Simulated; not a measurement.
# Ho2S2Br2, r2SCAN +U with spin-orbit coupling: a self-consistent calculation at fixed positions

Program: an electronic-structure code (development build), plane waves with its own PAW datasets. The cell is a known structure type with other elements put in, at an estimated volume. It was generated, and needn't be a real material.

## Input

Lengths are in Å, energies in eV and positions fractional. Keys for the starting density, mixing and convergence are left out.

```yaml
crystal:
  lattice:
    - [4.270368, 0.0, 0.0]
    - [0.0, 4.270368, 0.0]
    - [0.0, 0.0, 7.581577]
  atoms:
    - { symbol: Ho, position: [0.0, 0.5, 0.164], spin: 4, spin_axis: [0.60421, 0.79649, 0.02326] }
    - { symbol: Ho, position: [0.5, 0.0, 0.836], spin: 4, spin_axis: [0.60421, 0.79649, 0.02326] }
    - { symbol: S, position: [0.0, 0.0, 0.0] }
    - { symbol: S, position: [0.5, 0.5, 0.0] }
    - { symbol: Br, position: [0.0, 0.5, 0.635] }
    - { symbol: Br, position: [0.5, 0.0, 0.365] }
kpoints:
  mp_grid: { grid: [4, 4, 3], shift: [0.0, 0.0, 0.0] }
magnetization:
  noncollinear: true
  spin_orbit: true
scf:
  occupations: { method: fermi_dirac, width: 0.022 }
hamiltonian:
  pseudopotentials: { kind: paw_fr }
  xc: r2scan
  hubbard:
    projectors: all-electron-ortho-atomic
    sites: [{ species: Ho, l: f, u_eff: 4.84 }]
basis:
  ecutwfc: 500
```

## Result

- Free energy: -30021.8714 eV per cell, -5003.6452 eV per atom (its zero depends on the PAW datasets)
- Energy extrapolated to zero smearing: -30021.8714 eV per cell
- Valence electrons: 68
- k-points at the start of the run: 26
- Spin: spinor wavefunctions
- Total spin moment of the cell: about (4.8, 6.3, 0.2) μB

Electrons near each atom are the smooth valence density's integral over a sphere (radii in Å: Ho 1.40, S 1.32, Br 1.40). The spheres may overlap, only waves up to 11 Å⁻¹ are summed, and the values aren't ionic charges. The spin moments are the program's own, under a smooth weight round each atom that overlaps its neighbours', so an atom can show some of a neighbour's spin and they needn't add up to the total.

| Atom | Electrons | Spin moment (x, y, z), μB |
|---|---|---|
| Ho 1 | 19.00 | 2.32, 3.06, 0.09 |
| Ho 2 | 19.00 | 2.32, 3.06, 0.09 |
| S 3 | 5.85 | 0.01, 0.02, 0.00 |
| S 4 | 5.85 | 0.01, 0.02, 0.00 |
| Br 5 | 6.09 | -0.01, -0.01, 0.00 |
| Br 6 | 6.09 | -0.01, -0.01, 0.00 |

Eigenvalues of the Hubbard occupation matrices (spin and orbital together):

- Ho 1 4f: 0.01 0.01 0.01 0.02 1.00 1.00 1.00 1.00 1.00 1.00 1.00 1.00 1.00 1.00
- Ho 2 4f: 0.01 0.01 0.01 0.02 1.00 1.00 1.00 1.00 1.00 1.00 1.00 1.00 1.00 1.00

Long-wave Fourier components of the smooth valence density, as its integral over the cell times exp(-iG·r), in electrons:

| h k l | d, Å | Re | Im |
|---|---|---|---|
| 0 0 1 | 7.582 | 22.2 | 0.00 |
| 0 0 2 | 3.791 | -7.82 | 0.00 |
| 0 1 1 | 3.721 | 0.00 | 20.0 |
| 0 1 -1 | 3.721 | 0.00 | -20.0 |
| 1 0 1 | 3.721 | 0.00 | -20.0 |
| 1 0 -1 | 3.721 | 0.00 | 20.0 |
| 1 1 0 | 3.020 | -27.1 | 0.00 |
| 1 -1 0 | 3.020 | -27.1 | 0.00 |
| 0 1 2 | 2.835 | 0.00 | 28.0 |
| 0 1 -2 | 2.835 | 0.00 | -28.0 |
| 1 0 2 | 2.835 | 0.00 | -28.0 |
| 1 0 -2 | 2.835 | 0.00 | 28.0 |
| 1 1 1 | 2.805 | -4.98 | 0.00 |
| 1 1 -1 | 2.805 | -4.98 | 0.00 |

This state isn't known to be the ground state. An open f shell has many self-consistent states, and a run often ends in a higher one.
